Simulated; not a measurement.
# NaRhRb2F6, PBE: a self-consistent calculation at fixed positions

Program: an electronic-structure code (development build), plane waves with its own PAW datasets. The cell is strained, with displaced atoms. It was generated, and needn't be a real material.

## Input

Lengths are in Å, energies in eV and positions fractional. Keys for the starting density, mixing and convergence are left out.

```yaml
crystal:
  lattice:
    - [0.039656, 4.358213, 4.336279]
    - [4.130005, 0.030073, 4.345863]
    - [4.11108, 4.348871, 0.048998]
  atoms:
    - { symbol: Na, position: [0.519989, 0.497696, 0.491057] }
    - { symbol: Rh, position: [0.029557, 0.987793, 0.999563] }
    - { symbol: Rb, position: [0.261289, 0.260987, 0.238407] }
    - { symbol: Rb, position: [0.757734, 0.76095, 0.726258] }
    - { symbol: F, position: [0.76648, 0.23552, 0.219039] }
    - { symbol: F, position: [0.223347, 0.77555, 0.23279] }
    - { symbol: F, position: [0.238486, 0.761816, 0.76755] }
    - { symbol: F, position: [0.762473, 0.259144, 0.750848] }
    - { symbol: F, position: [0.232332, 0.233215, 0.769147] }
    - { symbol: F, position: [0.756391, 0.76358, 0.23528] }
kpoints:
  mp_grid: { grid: [4, 4, 4], shift: [0.0, 0.0, 0.0] }
magnetization:
  spin_polarized: false
scf:
  occupations: { method: tetrahedron }
  lower_state_search: "off"
hamiltonian:
  pseudopotentials: { kind: paw }
  xc: pbe
basis:
  ecutwfc: 420
```

## Result

- Free energy: -19280.4502 eV per cell, -1928.0450 eV per atom (its zero depends on the PAW datasets)
- Valence electrons: 86
- k-points at the start of the run: 36
- Spin: not polarised

Electrons near each atom are the smooth valence density's integral over a sphere (radii in Å: Na 1.40, Rh 1.40, Rb 1.40, F 0.96). The spheres may overlap, only waves up to 11 Å⁻¹ are summed, and the values aren't ionic charges.

| Atom | Electrons |
|---|---|
| Na 1 | 8.50 |
| Rh 2 | 16.85 |
| Rb 3 | 7.47 |
| Rb 4 | 7.47 |
| F 5 | 6.74 |
| F 6 | 6.76 |
| F 7 | 6.76 |
| F 8 | 6.67 |
| F 9 | 6.72 |
| F 10 | 6.68 |

Long-wave Fourier components of the smooth valence density, as its integral over the cell times exp(-iG·r), in electrons:

| h k l | d, Å | Re | Im |
|---|---|---|---|
| 1 1 1 | 4.951 | 11.1 | -0.86 |
| 0 1 0 | 4.905 | 8.99 | 0.85 |
| 1 0 0 | 4.888 | 9.43 | -1.34 |
| 0 0 1 | 4.875 | 9.65 | -0.32 |
| 1 0 1 | 4.338 | 21.4 | -4.12 |
| 1 1 0 | 4.316 | 21.5 | -2.22 |
| 0 1 1 | 4.100 | 21.5 | -0.32 |
| 2 1 1 | 3.074 | 14.7 | -5.86 |
| 0 1 -1 | 3.046 | 15.0 | 0.13 |
| 1 2 1 | 2.994 | 14.8 | -3.57 |
| 1 1 2 | 2.987 | 15.0 | -1.35 |
| 1 -1 0 | 2.973 | 14.4 | -4.70 |
| 1 0 -1 | 2.952 | 14.3 | -4.54 |
| 2 1 2 | 2.614 | 1.45 | -2.02 |

This state isn't known to be the ground state.
